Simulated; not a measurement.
# O4BrGdBi2, PBE: a self-consistent calculation at fixed positions

Program: an electronic-structure code (development build), plane waves with its own PAW datasets. The cell is strained, with displaced atoms. It was generated, and needn't be a real material.

## Input

Lengths are in Å, energies in eV and positions fractional. Keys for the starting density, mixing and convergence are left out.

```yaml
crystal:
  lattice:
    - [3.923752, -0.029588, 0.022838]
    - [-0.029588, 3.917108, 0.009982]
    - [0.053768, 0.023501, 9.200697]
  atoms:
    - { symbol: O, position: [0.493451, 0.05942, 0.829635] }
    - { symbol: O, position: [0.029347, 0.516805, 0.830822] }
    - { symbol: O, position: [0.500295, 0.050114, 0.154619] }
    - { symbol: O, position: [0.97361, 0.50336, 0.152566] }
    - { symbol: Br, position: [0.018556, 0.046009, 0.505247] }
    - { symbol: Gd, position: [0.991046, 0.02823, 0.973406] }
    - { symbol: Bi, position: [0.494775, 0.48605, 0.724346] }
    - { symbol: Bi, position: [0.466211, 0.493343, 0.27734] }
kpoints:
  mp_grid: { grid: [5, 5, 2], shift: [0.0, 0.0, 0.5] }
magnetization:
  spin_polarized: true
  magnetic_field: 270.19
scf:
  occupations: { method: fermi_dirac }
hamiltonian:
  pseudopotentials: { kind: paw }
  xc: pbe
basis:
  ecutwfc: 420
```

## Result

- Free energy: -39182.7579 eV per cell, -4897.8447 eV per atom (its zero depends on the PAW datasets)
- Energy extrapolated to zero smearing: -39182.7576 eV per cell
- Valence electrons: 79
- k-points at the start of the run: 25
- Spin: collinear
- Total spin moment of the cell: about 7.0 μB

Electrons near each atom are the smooth valence density's integral over a sphere (radii in Å: O 0.95, Br 1.40, Gd 1.40, Bi 1.40). The spheres may overlap, only waves up to 11 Å⁻¹ are summed, and the values aren't ionic charges. The spin moments are the program's own, from other spheres that don't overlap.

| Atom | Electrons | Spin moment, μB |
|---|---|---|
| O 1 | 5.81 | 0.00 |
| O 2 | 5.76 | 0.00 |
| O 3 | 5.66 | 0.01 |
| O 4 | 5.63 | 0.01 |
| Br 5 | 6.08 | 0.00 |
| Gd 6 | 15.69 | 6.80 |
| Bi 7 | 13.04 | 0.00 |
| Bi 8 | 12.74 | 0.00 |

Long-wave Fourier components of the smooth valence density, as its integral over the cell times exp(-iG·r), in electrons:

| h k l | d, Å | Re | Im |
|---|---|---|---|
| 0 0 1 | 9.200 | 17.8 | 3.55 |
| 0 0 2 | 4.600 | -12.4 | 3.28 |
| 1 0 0 | 3.923 | -2.75 | -2.46 |
| 0 1 0 | 3.917 | -3.71 | -7.48 |
| 1 0 1 | 3.624 | 11.1 | 3.33 |
| 0 1 1 | 3.611 | 11.5 | -0.31 |
| 0 1 -1 | 3.597 | 10.0 | -4.28 |
| 1 0 -1 | 3.594 | 11.2 | -0.48 |
| 0 0 3 | 3.067 | -4.03 | 2.49 |
| 1 0 2 | 3.002 | 29.5 | 5.38 |
| 0 1 2 | 2.990 | 27.4 | 2.40 |
| 0 1 -2 | 2.974 | 26.8 | -3.54 |
| 1 0 -2 | 2.968 | 25.4 | -0.86 |
| 1 -1 0 | 2.793 | 9.72 | 0.03 |

This state isn't known to be the ground state.
